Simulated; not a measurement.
# Ti4Sn2, PBE with spin-orbit coupling: a self-consistent calculation at fixed positions

Program: an electronic-structure code (development build), plane waves with its own PAW datasets. The cell is strained, with displaced atoms. It was generated, and needn't be a real material.

## Input

Lengths are in Å, energies in eV and positions fractional. Keys for the starting density, mixing and convergence are left out.

```yaml
crystal:
  lattice:
    - [4.665472, -0.033264, -0.095733]
    - [-2.361544, 4.098004, -0.015974]
    - [-0.117274, -0.090304, 5.760509]
  atoms:
    - { symbol: Ti, position: [0.348883, 0.675176, 0.770485], spin: 1, spin_axis: [-0.02035, -0.01567, 0.99967] }
    - { symbol: Ti, position: [0.666304, 0.351294, 0.250834], spin: 1, spin_axis: [-0.02035, -0.01567, 0.99967] }
    - { symbol: Sn, position: [0.35303, 0.683598, 0.245063] }
    - { symbol: Sn, position: [0.659109, 0.308022, 0.729631] }
    - { symbol: Ti, position: [0.993429, 0.013816, 0.005324], spin: 1, spin_axis: [-0.02035, -0.01567, 0.99967] }
    - { symbol: Ti, position: [0.994616, 0.994735, 0.481573], spin: 1, spin_axis: [-0.02035, -0.01567, 0.99967] }
kpoints:
  mp_grid: { grid: [5, 5, 3], shift: [0.5, 0.5, 0.5] }
magnetization:
  noncollinear: true
  spin_orbit: true
scf:
  occupations: { method: fermi_dirac, width: 0.0142 }
hamiltonian:
  pseudopotentials: { kind: paw_fr }
  xc: pbe
basis:
  ecutwfc: 420
```

## Result

- Free energy: -22053.2342 eV per cell, -3675.5390 eV per atom (its zero depends on the PAW datasets)
- Energy extrapolated to zero smearing: -22053.2336 eV per cell
- Valence electrons: 76
- k-points at the start of the run: 75
- Spin: spinor wavefunctions, with every site's spin moment under 0.01 μB

Electrons near each atom are the smooth valence density's integral over a sphere (radii in Å: Ti 1.40, Sn 1.40). The spheres may overlap, only waves up to 11 Å⁻¹ are summed, and the values aren't ionic charges.

| Atom | Electrons |
|---|---|
| Ti 1 | 10.96 |
| Ti 2 | 11.00 |
| Sn 3 | 12.59 |
| Sn 4 | 12.56 |
| Ti 5 | 10.86 |
| Ti 6 | 10.86 |

Long-wave Fourier components of the smooth valence density, as its integral over the cell times exp(-iG·r), in electrons:

| h k l | d, Å | Re | Im |
|---|---|---|---|
| 0 0 1 | 5.755 | 0.20 | -1.72 |
| 0 1 0 | 4.080 | 0.78 | 0.10 |
| 1 -1 0 | 4.075 | -0.77 | 1.60 |
| 1 0 0 | 4.022 | -3.39 | 1.60 |
| 0 1 -1 | 3.379 | -3.21 | 0.89 |
| 1 0 -1 | 3.379 | 1.23 | -0.81 |
| 1 -1 -1 | 3.357 | -0.66 | 5.77 |
| 1 -1 1 | 3.294 | 0.78 | 0.53 |
| 0 1 1 | 3.279 | 2.90 | 1.73 |
| 1 0 1 | 3.220 | -1.34 | -3.12 |
| 0 0 2 | 2.877 | -15.7 | 0.58 |
| 1 0 -2 | 2.399 | 23.1 | -1.33 |
| 0 1 -2 | 2.387 | 25.1 | -1.70 |
| 1 -1 -2 | 2.373 | 25.5 | -0.89 |

This state isn't known to be the ground state.
